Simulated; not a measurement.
# MnBi2Te4, PBE with spin-orbit coupling: a self-consistent calculation at fixed positions

Program: an electronic-structure code (development build), plane waves with its own PAW datasets. The cell is strained, with displaced atoms. It was generated, and needn't be a real material.

## Input

Lengths are in Å, energies in eV and positions fractional. Keys for the starting density, mixing and convergence are left out.

```yaml
crystal:
  lattice:
    - [2.197882, 3.84463, -0.005037]
    - [-2.062679, 3.766571, 0.08497]
    - [-0.32829, -2.391849, 13.29288]
  atoms:
    - { symbol: Mn, position: [0.990576, 0.023612, 0.007162], spin: 4.5, spin_axis: [-0.23013, -0.37854, -0.89652] }
    - { symbol: Bi, position: [0.426513, 0.422289, 0.263398] }
    - { symbol: Bi, position: [0.601253, 0.623875, 0.718555] }
    - { symbol: Te, position: [0.106486, 0.142354, 0.395272] }
    - { symbol: Te, position: [0.870769, 0.804741, 0.5939] }
    - { symbol: Te, position: [0.291365, 0.285054, 0.884039] }
    - { symbol: Te, position: [0.71762, 0.688355, 0.125222] }
kpoints:
  mp_grid: { grid: [5, 5, 2], shift: [0.5, 0.5, 0.0] }
magnetization:
  noncollinear: true
  spin_orbit: true
scf:
  occupations: { method: fermi_dirac }
hamiltonian:
  pseudopotentials: { kind: paw_fr }
  xc: pbe
basis:
  ecutwfc: 420
```

## Result

- Free energy: -56706.5888 eV per cell, -8100.9413 eV per atom (its zero depends on the PAW datasets)
- Energy extrapolated to zero smearing: -56706.5709 eV per cell
- Valence electrons: 109
- k-points at the start of the run: 50
- Spin: spinor wavefunctions
- Total spin moment of the cell: about (4.8, -0.6, -0.5) μB

Electrons near each atom are the smooth valence density's integral over a sphere (radii in Å: Mn 1.40, Bi 1.40, Te 1.40). The spheres may overlap, only waves up to 11 Å⁻¹ are summed, and the values aren't ionic charges. The spin moments are the program's own, under a smooth weight round each atom that overlaps its neighbours', so an atom can show some of a neighbour's spin and they needn't add up to the total.

| Atom | Electrons | Spin moment (x, y, z), μB |
|---|---|---|
| Mn 1 | 13.82 | 3.89, -0.50, -0.40 |
| Bi 2 | 12.81 | 0.02, 0.00, 0.00 |
| Bi 3 | 12.85 | 0.03, 0.00, 0.00 |
| Te 4 | 14.06 | 0.03, 0.00, 0.00 |
| Te 5 | 14.14 | 0.03, 0.00, 0.00 |
| Te 6 | 14.10 | 0.02, 0.00, 0.00 |
| Te 7 | 14.17 | 0.03, 0.00, 0.00 |

Long-wave Fourier components of the smooth valence density, as its integral over the cell times exp(-iG·r), in electrons:

| h k l | d, Å | Re | Im |
|---|---|---|---|
| 0 0 1 | 13.308 | 7.96 | -2.39 |
| 0 0 2 | 6.654 | -0.39 | -3.45 |
| 0 0 3 | 4.436 | 12.4 | 1.97 |
| 1 1 -1 | 3.778 | 3.96 | 7.64 |
| 1 1 0 | 3.751 | -5.42 | -4.96 |
| 1 0 0 | 3.747 | 6.37 | 3.42 |
| 1 0 -1 | 3.726 | 0.49 | -0.72 |
| 0 1 0 | 3.658 | 0.19 | 1.69 |
| 0 1 -1 | 3.567 | 7.67 | -5.53 |
| 1 1 -2 | 3.527 | -1.81 | -1.86 |
| 1 0 1 | 3.499 | -6.36 | -2.46 |
| 0 1 1 | 3.488 | -7.11 | -4.71 |
| 1 1 1 | 3.464 | -1.99 | -6.95 |
| 1 0 -2 | 3.448 | -6.37 | -1.41 |

This state isn't known to be the ground state.
